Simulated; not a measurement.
# Ge2Cd2S8Li4Se, r2SCAN: a self-consistent calculation at fixed positions

Program: an electronic-structure code (development build), plane waves with its own PAW datasets. The cell is a crystal's, with a point defect. It was generated, and needn't be a real material.

## Input

Lengths are in Å, energies in eV and positions fractional. Keys for the starting density, mixing and convergence are left out.

```yaml
crystal:
  lattice:
    - [8.235629, 0.085963, -0.011109]
    - [0.075297, 7.272937, 0.046295]
    - [-0.009061, 0.043108, 6.738757]
  atoms:
    - { symbol: Ge, position: [0.470154, 0.158353, 0.763963] }
    - { symbol: Ge, position: [0.991501, 0.882337, 0.354142] }
    - { symbol: Cd, position: [0.513147, 0.846153, 0.281931] }
    - { symbol: Cd, position: [0.991683, 0.170787, 0.787096] }
    - { symbol: S, position: [0.456646, 0.167347, 0.198138] }
    - { symbol: S, position: [0.013144, 0.823313, 0.679778] }
    - { symbol: S, position: [0.506913, 0.827268, 0.725596] }
    - { symbol: S, position: [0.979013, 0.175093, 0.163239] }
    - { symbol: S, position: [0.273389, 0.329472, 0.748729] }
    - { symbol: S, position: [0.254964, 0.66028, 0.18624] }
    - { symbol: S, position: [0.722284, 0.346565, 0.634866] }
    - { symbol: S, position: [0.798019, 0.692472, 0.156374] }
    - { symbol: Li, position: [0.255255, 0.358285, 0.330505] }
    - { symbol: Li, position: [0.251126, 0.682704, 0.797342] }
    - { symbol: Li, position: [0.773908, 0.312764, 0.294993] }
    - { symbol: Li, position: [0.76396, 0.637265, 0.789348] }
    - { symbol: Se, position: [0.711724, 0.009202, 0.543832] }
kpoints:
  mp_grid: { grid: [3, 3, 3], shift: [0.5, 0.0, 0.0] }
magnetization:
  spin_polarized: false
scf:
  occupations: { method: fermi_dirac }
  lower_state_search: "off"
hamiltonian:
  pseudopotentials: { kind: paw }
  xc: r2scan
total_charge: 1
basis:
  ecutwfc: 500
```

## Result

- Free energy: -38698.2153 eV per cell, -2276.3656 eV per atom (its zero depends on the PAW datasets)
- Energy extrapolated to zero smearing: -38698.0938 eV per cell
- Valence electrons: 143
- k-points at the start of the run: 14
- Spin: not polarised

Electrons near each atom are the smooth valence density's integral over a sphere (radii in Å: Ge 1.40, Cd 1.40, S 1.32, Li 1.40, Se 1.40). The spheres may overlap, only waves up to 11 Å⁻¹ are summed, and the values aren't ionic charges.

| Atom | Electrons |
|---|---|
| Ge 1 | 12.94 |
| Ge 2 | 12.69 |
| Cd 3 | 18.67 |
| Cd 4 | 18.60 |
| S 5 | 5.17 |
| S 6 | 5.32 |
| S 7 | 5.21 |
| S 8 | 5.25 |
| S 9 | 5.47 |
| S 10 | 5.12 |
| S 11 | 5.21 |
| S 12 | 5.14 |
| Li 13 | 2.67 |
| Li 14 | 2.72 |
| Li 15 | 2.91 |
| Li 16 | 2.66 |
| Se 17 | 14.96 |

Long-wave Fourier components of the smooth valence density, as its integral over the cell times exp(-iG·r), in electrons:

| h k l | d, Å | Re | Im |
|---|---|---|---|
| 1 0 0 | 8.234 | -3.00 | 14.0 |
| 0 1 0 | 7.271 | 44.6 | -3.47 |
| 0 0 1 | 6.738 | -17.6 | 6.51 |
| 1 1 0 | 5.508 | -4.58 | 5.27 |
| 1 -1 0 | 5.395 | -0.44 | 23.0 |
| 1 0 -1 | 5.222 | 3.40 | -24.4 |
| 1 0 1 | 5.207 | 2.95 | -6.39 |
| 0 1 1 | 4.974 | 19.2 | -7.07 |
| 0 1 -1 | 4.911 | -52.8 | -8.88 |
| 1 1 1 | 4.281 | -5.28 | -13.6 |
| 1 1 -1 | 4.248 | 0.42 | -21.2 |
| 1 -1 -1 | 4.235 | 0.82 | -9.47 |
| 1 -1 1 | 4.188 | 5.37 | -1.16 |
| 2 0 0 | 4.117 | 32.9 | 3.99 |

This state isn't known to be the ground state.
